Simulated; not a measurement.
# Sb2O6Tl, PBE: a self-consistent calculation at fixed positions

Program: an electronic-structure code (development build), plane waves with its own PAW datasets. The cell is a known structure type with other elements put in, at an estimated volume. It was generated, and needn't be a real material.

## Input

Lengths are in Å, energies in eV and positions fractional. Keys for the starting density, mixing and convergence are left out.

```yaml
crystal:
  lattice:
    - [2.619881, 4.537764, 0.0]
    - [-2.619881, 4.537764, 0.0]
    - [0.0, 0.0, 5.315915]
  atoms:
    - { symbol: Sb, position: [0.6667, 0.6666, 0.5] }
    - { symbol: O, position: [0.38, 0.62, 0.29] }
    - { symbol: O, position: [0.0, 0.38, 0.29] }
    - { symbol: O, position: [0.62, 0.0, 0.29] }
    - { symbol: O, position: [0.0, 0.62, 0.71] }
    - { symbol: O, position: [0.62, 0.38, 0.71] }
    - { symbol: O, position: [0.38, 0.0, 0.71] }
    - { symbol: Tl, position: [0.0, 0.0, 0.0] }
    - { symbol: Sb, position: [0.3333, 0.3334, 0.5] }
kpoints:
  mp_grid: { grid: [4, 4, 4], shift: [0.0, 0.0, 0.0] }
magnetization:
  spin_polarized: false
scf:
  occupations: { method: tetrahedron }
  lower_state_search: "off"
hamiltonian:
  pseudopotentials: { kind: paw }
  xc: pbe
total_charge: 2
basis:
  ecutwfc: 420
```

## Result

- Free energy: -27827.7432 eV per cell, -3091.9715 eV per atom (its zero depends on the PAW datasets)
- Valence electrons: 77
- k-points at the start of the run: 24
- Spin: not polarised

Electrons near each atom are the smooth valence density's integral over a sphere (radii in Å: Sb 1.40, O 0.95, Tl 1.40). The spheres may overlap, only waves up to 11 Å⁻¹ are summed, and the values aren't ionic charges.

| Atom | Electrons |
|---|---|
| Sb 1 | 13.88 |
| O 2 | 5.63 |
| O 3 | 5.63 |
| O 4 | 5.63 |
| O 5 | 5.63 |
| O 6 | 5.63 |
| O 7 | 5.63 |
| Tl 8 | 10.68 |
| Sb 9 | 13.88 |

Long-wave Fourier components of the smooth valence density, as its integral over the cell times exp(-iG·r), in electrons:

| h k l | d, Å | Re | Im |
|---|---|---|---|
| 0 0 1 | 5.316 | -22.0 | 0.00 |
| 0 1 0 | 4.538 | -6.73 | 0.00 |
| 1 0 0 | 4.538 | -6.71 | 0.00 |
| 1 1 0 | 4.538 | -6.71 | 0.00 |
| 0 1 1 | 3.451 | 18.4 | 0.00 |
| 0 1 -1 | 3.451 | 18.4 | 0.00 |
| 1 0 1 | 3.451 | 18.3 | 0.00 |
| 1 0 -1 | 3.451 | 18.3 | 0.00 |
| 1 1 1 | 3.451 | 18.3 | 0.00 |
| 1 1 -1 | 3.451 | 18.3 | 0.00 |
| 0 0 2 | 2.658 | 0.65 | 0.00 |
| 1 -1 0 | 2.620 | 10.3 | 0.00 |
| 1 2 0 | 2.620 | 10.3 | 0.00 |
| 2 1 0 | 2.620 | 10.3 | 0.00 |

This state isn't known to be the ground state.
